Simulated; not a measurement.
# B5Mo10, r2SCAN +U: a self-consistent calculation at fixed positions

Program: an electronic-structure code (development build), plane waves with its own PAW datasets. The cell is a slab in vacuum. It was generated, and needn't be a real material.

## Input

Lengths are in Å, energies in eV and positions fractional. Keys for the starting density, mixing and convergence are left out.

```yaml
crystal:
  lattice:
    - [5.195713, 0.0, 0.0]
    - [-0.012919, 3.312993, 0.0]
    - [0.0, 0.0, 25.618353]
  atoms:
    - { symbol: B, position: [0.003983, 0.911454, 0.020016] }
    - { symbol: B, position: [0.000443, 0.418121, 0.132395] }
    - { symbol: B, position: [0.000932, 0.93096, 0.242872] }
    - { symbol: B, position: [0.9849, 0.429082, 0.359543] }
    - { symbol: B, position: [0.980565, 0.917509, 0.469953] }
    - { symbol: Mo, position: [0.264625, 0.916838, 0.096189] }
    - { symbol: Mo, position: [0.257449, 0.426205, 0.207708] }
    - { symbol: Mo, position: [0.257797, 0.935503, 0.319842] }
    - { symbol: Mo, position: [0.24405, 0.432996, 0.431739] }
    - { symbol: Mo, position: [0.248047, 0.946467, 0.545647] }
    - { symbol: Mo, position: [0.726442, 0.430589, 0.056256] }
    - { symbol: Mo, position: [0.738914, 0.913358, 0.169154] }
    - { symbol: Mo, position: [0.733908, 0.4281, 0.283105] }
    - { symbol: Mo, position: [0.732515, 0.929497, 0.394549] }
    - { symbol: Mo, position: [0.719412, 0.431261, 0.507152] }
kpoints:
  mp_grid: { grid: [4, 5, 1], shift: [0.5, 0.5, 0.0] }
magnetization:
  spin_polarized: false
scf:
  occupations: { method: fermi_dirac }
  lower_state_search: "off"
hamiltonian:
  pseudopotentials: { kind: paw }
  xc: r2scan
  hubbard:
    projectors: all-electron-ortho-atomic
    sites: [{ species: Mo, l: d, u_eff: 2.37 }]
basis:
  ecutwfc: 500
```

## Result

- Free energy: -50415.7699 eV per cell, -3361.0513 eV per atom (its zero depends on the PAW datasets)
- Energy extrapolated to zero smearing: -50415.5785 eV per cell
- Valence electrons: 155
- k-points at the start of the run: 10
- Spin: not polarised

Electrons near each atom are the smooth valence density's integral over a sphere (radii in Å: B 1.15, Mo 1.40). The spheres may overlap, only waves up to 11 Å⁻¹ are summed, and the values aren't ionic charges.

| Atom | Electrons |
|---|---|
| B 1 | 2.33 |
| B 2 | 2.87 |
| B 3 | 2.88 |
| B 4 | 2.92 |
| B 5 | 2.86 |
| Mo 6 | 12.30 |
| Mo 7 | 12.34 |
| Mo 8 | 12.27 |
| Mo 9 | 12.32 |
| Mo 10 | 12.13 |
| Mo 11 | 12.25 |
| Mo 12 | 12.32 |
| Mo 13 | 12.28 |
| Mo 14 | 12.36 |
| Mo 15 | 12.21 |

Eigenvalues of the Hubbard occupation matrices (for one spin):

- Mo 6 4d: 0.32 0.41 0.44 0.66 0.67
- Mo 7 4d: 0.39 0.40 0.44 0.63 0.65
- Mo 8 4d: 0.39 0.40 0.45 0.63 0.64
- Mo 9 4d: 0.40 0.41 0.42 0.62 0.64
- Mo 10 4d: 0.18 0.40 0.53 0.62 0.78
- Mo 11 4d: 0.37 0.40 0.46 0.59 0.68
- Mo 12 4d: 0.37 0.41 0.43 0.65 0.65
- Mo 13 4d: 0.38 0.39 0.46 0.63 0.64
- Mo 14 4d: 0.38 0.41 0.45 0.63 0.64
- Mo 15 4d: 0.29 0.37 0.47 0.64 0.74

Long-wave Fourier components of the smooth valence density, as the integral over the cell of the density times exp(-iG·r), in electrons:

| h k l | d, Å | Re | Im |
|---|---|---|---|
| 0 0 1 | 25.618 | -24.4 | -82.4 |
| 0 0 2 | 12.809 | 14.0 | -8.97 |
| 0 0 3 | 8.540 | -18.4 | -15.8 |
| 0 0 4 | 6.405 | 5.47 | -14.3 |
| 1 0 0 | 5.196 | 3.02 | 0.07 |
| 0 0 5 | 5.124 | -9.88 | -0.05 |
| 1 0 1 | 5.092 | 2.62 | 4.73 |
| 1 0 -1 | 5.092 | -1.83 | 8.71 |
| 1 0 2 | 4.815 | -2.88 | 3.48 |
| 1 0 -2 | 4.815 | 2.90 | 0.86 |
| 1 0 3 | 4.439 | 6.87 | 3.64 |
| 1 0 -3 | 4.439 | -5.22 | 4.97 |
| 0 0 6 | 4.270 | -3.28 | -15.1 |
| 1 0 4 | 4.035 | -1.38 | 8.73 |

This state isn't known to be the ground state.
